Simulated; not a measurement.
# HfBeCs2F6, BLYP: a self-consistent calculation at fixed positions

Program: an electronic-structure code (development build), plane waves with its own PAW datasets. The cell is a known structure type with other elements put in, at an estimated volume. It was generated, and needn't be a real material.

## Input

Lengths are in Å, energies in eV and positions fractional. Keys for the starting density, mixing and convergence are left out.

```yaml
crystal:
  lattice:
    - [0.0, 4.403911, 4.403911]
    - [4.403911, 0.0, 4.403911]
    - [4.403911, 4.403911, 0.0]
  atoms:
    - { symbol: Hf, position: [0.0, 0.0, 0.0] }
    - { symbol: Be, position: [0.5, 0.5, 0.5] }
    - { symbol: Cs, position: [0.25, 0.25, 0.25] }
    - { symbol: Cs, position: [0.75, 0.75, 0.75] }
    - { symbol: F, position: [0.213, 0.213, 0.787] }
    - { symbol: F, position: [0.787, 0.787, 0.213] }
    - { symbol: F, position: [0.787, 0.213, 0.213] }
    - { symbol: F, position: [0.213, 0.787, 0.787] }
    - { symbol: F, position: [0.213, 0.787, 0.213] }
    - { symbol: F, position: [0.787, 0.213, 0.787] }
kpoints:
  mp_grid: { grid: [4, 4, 4], shift: [0.0, 0.0, 0.0] }
magnetization:
  spin_polarized: false
scf:
  occupations: { method: fermi_dirac }
  lower_state_search: "off"
hamiltonian:
  pseudopotentials: { kind: paw }
  xc: blyp
basis:
  ecutwfc: 420
```

## Result

- Free energy: -32089.6420 eV per cell, -3208.9642 eV per atom (its zero depends on the PAW datasets)
- Energy extrapolated to zero smearing: -32089.6420 eV per cell
- Valence electrons: 88
- k-points at the start of the run: 8
- Spin: not polarised

Electrons near each atom are the smooth valence density's integral over a sphere (radii in Å: Hf 1.40, Be 1.31, Cs 1.40, F 0.96). The spheres may overlap, only waves up to 11 Å⁻¹ are summed, and the values aren't ionic charges.

| Atom | Electrons |
|---|---|
| Hf 1 | 25.82 |
| Be 2 | 1.25 |
| Cs 3 | 6.71 |
| Cs 4 | 6.71 |
| F 5 | 6.82 |
| F 6 | 6.82 |
| F 7 | 6.82 |
| F 8 | 6.82 |
| F 9 | 6.82 |
| F 10 | 6.82 |

Long-wave Fourier components of the smooth valence density, as its integral over the cell times exp(-iG·r), in electrons:

| h k l | d, Å | Re | Im |
|---|---|---|---|
| 0 0 1 | 5.085 | 29.6 | 0.00 |
| 0 1 0 | 5.085 | 29.6 | 0.00 |
| 1 0 0 | 5.085 | 29.6 | 0.00 |
| 1 1 1 | 5.085 | 29.6 | 0.00 |
| 0 1 1 | 4.404 | 25.6 | 0.00 |
| 1 0 1 | 4.404 | 25.6 | 0.00 |
| 1 1 0 | 4.404 | 25.6 | 0.00 |
| 0 1 -1 | 3.114 | 16.0 | 0.00 |
| 1 0 -1 | 3.114 | 16.0 | 0.00 |
| 1 1 2 | 3.114 | 16.0 | 0.00 |
| 1 2 1 | 3.114 | 16.0 | 0.00 |
| 1 -1 0 | 3.114 | 16.0 | 0.00 |
| 2 1 1 | 3.114 | 16.0 | 0.00 |
| 0 1 2 | 2.656 | 13.8 | 0.00 |

This state isn't known to be the ground state.
